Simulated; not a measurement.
# F6Na2Ni2, r2SCAN: a self-consistent calculation at fixed positions

Program: an electronic-structure code (development build), plane waves with its own PAW datasets. The cell matches entry 1562977 of the Crystallography Open Database, at 0.996 times its volume per atom.

## Input

Lengths are in Å, energies in eV and positions fractional. Keys for the starting density, mixing and convergence are left out.

```yaml
crystal:
  lattice:
    - [3.022182, 0.0, 0.0]
    - [1.511091, -5.022539, 0.0]
    - [0.0, 0.0, -7.391944]
  atoms:
    - { symbol: F, position: [0.9251, 0.1498, 0.75] }
    - { symbol: F, position: [0.0749, 0.8502, 0.25] }
    - { symbol: F, position: [0.6245, 0.751, 0.9431] }
    - { symbol: F, position: [0.3755, 0.249, 0.4431] }
    - { symbol: F, position: [0.3755, 0.249, 0.0569] }
    - { symbol: F, position: [0.6245, 0.751, 0.5569] }
    - { symbol: Na, position: [0.2558, 0.4884, 0.75] }
    - { symbol: Na, position: [0.7442, 0.5116, 0.25] }
    - { symbol: Ni, position: [0.0, 0.0, 0.0] }
    - { symbol: Ni, position: [0.0, 0.0, 0.5] }
kpoints:
  mp_grid: { grid: [6, 4, 3], shift: [0.5, 0.0, 0.5] }
magnetization:
  spin_polarized: false
scf:
  occupations: { method: fermi_dirac }
  lower_state_search: "off"
hamiltonian:
  pseudopotentials: { kind: paw }
  xc: r2scan
basis:
  ecutwfc: 500
```

## Result

- Free energy: -19530.8986 eV per cell, -1953.0899 eV per atom (its zero depends on the PAW datasets)
- Energy extrapolated to zero smearing: -19530.7255 eV per cell
- Valence electrons: 96
- k-points at the start of the run: 24
- Spin: not polarised

Electrons near each atom are the smooth valence density's integral over a sphere (radii in Å: F 0.96, Na 1.40, Ni 1.38). The spheres may overlap, only waves up to 11 Å⁻¹ are summed, and the values aren't ionic charges.

| Atom | Electrons |
|---|---|
| F 1 | 6.75 |
| F 2 | 6.75 |
| F 3 | 6.74 |
| F 4 | 6.74 |
| F 5 | 6.74 |
| F 6 | 6.74 |
| Na 7 | 8.33 |
| Na 8 | 8.33 |
| Ni 9 | 17.77 |
| Ni 10 | 17.77 |

Long-wave Fourier components of the smooth valence density, as its integral over the cell times exp(-iG·r), in electrons:

| h k l | d, Å | Re | Im |
|---|---|---|---|
| 0 1 0 | 5.022 | 24.0 | 0.00 |
| 0 1 1 | 4.154 | 2.46 | 0.00 |
| 0 1 -1 | 4.154 | -2.46 | 0.00 |
| 0 0 2 | 3.696 | 20.9 | 0.00 |
| 0 1 2 | 2.977 | 33.7 | 0.00 |
| 0 1 -2 | 2.977 | 33.7 | 0.00 |
| 1 0 0 | 2.894 | 20.3 | 0.00 |
| 1 1 0 | 2.894 | 20.3 | 0.00 |
| 1 0 1 | 2.695 | 2.93 | 0.00 |
| 1 0 -1 | 2.695 | -2.93 | 0.00 |
| 1 1 1 | 2.695 | -2.93 | 0.00 |
| 1 1 -1 | 2.695 | 2.93 | 0.00 |
| 0 2 0 | 2.511 | 14.1 | 0.00 |
| 0 2 1 | 2.378 | 7.11 | 0.00 |

This state isn't known to be the ground state.
